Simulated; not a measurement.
# Os2CB2Gd, r2SCAN: a self-consistent calculation at fixed positions

Program: an electronic-structure code (development build), plane waves with its own PAW datasets. The cell is a known structure type with other elements put in, at an estimated volume. It was generated, and needn't be a real material.

## Input

Lengths are in Å, energies in eV and positions fractional. Keys for the starting density, mixing and convergence are left out.

```yaml
crystal:
  lattice:
    - [0.0, 3.860366, 0.0]
    - [3.860366, 0.0, 0.0]
    - [1.930183, 1.930183, -5.193792]
  atoms:
    - { symbol: Os, position: [0.75, 0.25, 0.5] }
    - { symbol: Os, position: [0.25, 0.75, 0.5] }
    - { symbol: C, position: [0.0, 0.0, 0.0] }
    - { symbol: B, position: [0.145, 0.145, 0.71] }
    - { symbol: B, position: [0.855, 0.855, 0.29] }
    - { symbol: Gd, position: [0.5, 0.5, 0.0] }
kpoints:
  mp_grid: { grid: [5, 5, 4], shift: [0.5, 0.5, 0.5] }
magnetization:
  spin_polarized: false
scf:
  occupations: { method: fermi_dirac, width: 0.0108 }
  lower_state_search: standard
hamiltonian:
  pseudopotentials: { kind: paw }
  xc: r2scan
basis:
  ecutwfc: 500
```

## Result

- Free energy: -32699.4085 eV per cell, -5449.9014 eV per atom (its zero depends on the PAW datasets)
- Energy extrapolated to zero smearing: -32699.4072 eV per cell
- Valence electrons: 60
- k-points at the start of the run: 30
- Spin: not polarised

Electrons near each atom are the smooth valence density's integral over a sphere (radii in Å: Os 1.40, C 1.06, B 1.15, Gd 1.40). The spheres may overlap, only waves up to 11 Å⁻¹ are summed, and the values aren't ionic charges.

| Atom | Electrons |
|---|---|
| Os 1 | 15.18 |
| Os 2 | 15.18 |
| C 3 | 4.10 |
| B 4 | 3.54 |
| B 5 | 3.54 |
| Gd 6 | 15.82 |

Long-wave Fourier components of the smooth valence density, as its integral over the cell times exp(-iG·r), in electrons:

| h k l | d, Å | Re | Im |
|---|---|---|---|
| 0 0 1 | 5.194 | -9.43 | 0.00 |
| 0 1 0 | 3.619 | -7.12 | 0.00 |
| 0 1 1 | 3.619 | -7.12 | 0.00 |
| 1 0 0 | 3.619 | -7.12 | 0.00 |
| 1 0 1 | 3.619 | -7.12 | 0.00 |
| 1 1 1 | 2.730 | -2.20 | 0.00 |
| 1 -1 0 | 2.730 | -2.21 | 0.00 |
| 0 0 2 | 2.597 | 24.6 | 0.00 |
| 0 1 2 | 2.578 | -9.06 | 0.00 |
| 0 1 -1 | 2.578 | -9.05 | 0.00 |
| 1 0 2 | 2.578 | -9.06 | 0.00 |
| 1 0 -1 | 2.578 | -9.05 | 0.00 |
| 1 1 0 | 2.416 | 23.8 | 0.00 |
| 1 1 2 | 2.416 | 23.8 | 0.00 |

This state isn't known to be the ground state.
